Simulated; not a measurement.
# Li5C2O6SiGa, r2SCAN: a self-consistent calculation at fixed positions

Program: an electronic-structure code (development build), plane waves with its own PAW datasets. The cell is a stack of two films. It was generated, and needn't be a real material.

## Input

Lengths are in Å, energies in eV and positions fractional. Keys for the starting density, mixing and convergence are left out.

```yaml
crystal:
  lattice:
    - [4.570984, -0.007101, 0.007624]
    - [2.236606, -4.008928, 0.004758]
    - [0.017456, -0.002723, 10.489412]
  atoms:
    - { symbol: Li, position: [0.697315, 0.474402, 0.40404] }
    - { symbol: Li, position: [0.357683, 0.128096, 0.50659] }
    - { symbol: Li, position: [0.096447, 0.075078, 0.202653] }
    - { symbol: Li, position: [0.436095, 0.426915, 0.100044] }
    - { symbol: C, position: [0.752305, 0.766504, 0.152428] }
    - { symbol: C, position: [0.03898, 0.78532, 0.45691] }
    - { symbol: O, position: [0.50161, 0.022889, 0.148801] }
    - { symbol: O, position: [0.294373, 0.532449, 0.454177] }
    - { symbol: O, position: [0.013489, 0.761225, 0.110976] }
    - { symbol: O, position: [0.748574, 0.522751, 0.189911] }
    - { symbol: O, position: [0.780989, 0.786145, 0.492875] }
    - { symbol: O, position: [0.032853, 0.042621, 0.41593] }
    - { symbol: Si, position: [0.444483, 0.907695, 0.869906] }
    - { symbol: Li, position: [0.784615, 0.244106, 0.725157] }
    - { symbol: Ga, position: [0.11646, 0.580486, 0.796284] }
kpoints:
  mp_grid: { grid: [5, 5, 2], shift: [0.0, 0.0, 0.5] }
magnetization:
  spin_polarized: false
scf:
  occupations: { method: fermi_dirac }
  lower_state_search: "off"
hamiltonian:
  pseudopotentials: { kind: paw }
  xc: r2scan
basis:
  ecutwfc: 500
```

## Result

- Free energy: -9374.5629 eV per cell, -624.9709 eV per atom (its zero depends on the PAW datasets)
- Energy extrapolated to zero smearing: -9374.5594 eV per cell
- Valence electrons: 76
- k-points at the start of the run: 25
- Spin: not polarised

Electrons near each atom are the smooth valence density's integral over a sphere (radii in Å: Li 1.40, C 1.06, O 0.95, Si 1.40, Ga 1.40). The spheres may overlap, only waves up to 11 Å⁻¹ are summed, and the values aren't ionic charges.

| Atom | Electrons |
|---|---|
| Li 1 | 4.05 |
| Li 2 | 3.88 |
| Li 3 | 3.79 |
| Li 4 | 4.01 |
| C 5 | 7.03 |
| C 6 | 6.87 |
| O 7 | 6.24 |
| O 8 | 6.23 |
| O 9 | 6.09 |
| O 10 | 6.19 |
| O 11 | 6.12 |
| O 12 | 6.11 |
| Si 13 | 2.87 |
| Li 14 | 2.46 |
| Ga 15 | 11.78 |

Long-wave Fourier components of the smooth valence density, as its integral over the cell times exp(-iG·r), in electrons:

| h k l | d, Å | Re | Im |
|---|---|---|---|
| 0 0 1 | 10.489 | -4.23 | -11.4 |
| 0 0 2 | 5.245 | -0.10 | -1.01 |
| 0 1 0 | 4.005 | -5.71 | 15.2 |
| 1 0 0 | 3.988 | 11.2 | -1.51 |
| 1 1 0 | 3.952 | -5.33 | 13.2 |
| 0 1 1 | 3.743 | -1.03 | -6.70 |
| 0 1 -1 | 3.741 | -2.47 | 8.96 |
| 1 0 1 | 3.731 | 5.66 | 4.78 |
| 1 0 -1 | 3.725 | -12.5 | -3.88 |
| 1 1 1 | 3.702 | -15.2 | -0.82 |
| 1 1 -1 | 3.694 | 3.63 | 1.77 |
| 0 0 3 | 3.497 | -35.2 | -25.2 |
| 0 1 2 | 3.184 | 8.02 | -1.46 |
| 0 1 -2 | 3.183 | 6.49 | 7.95 |

This state isn't known to be the ground state.
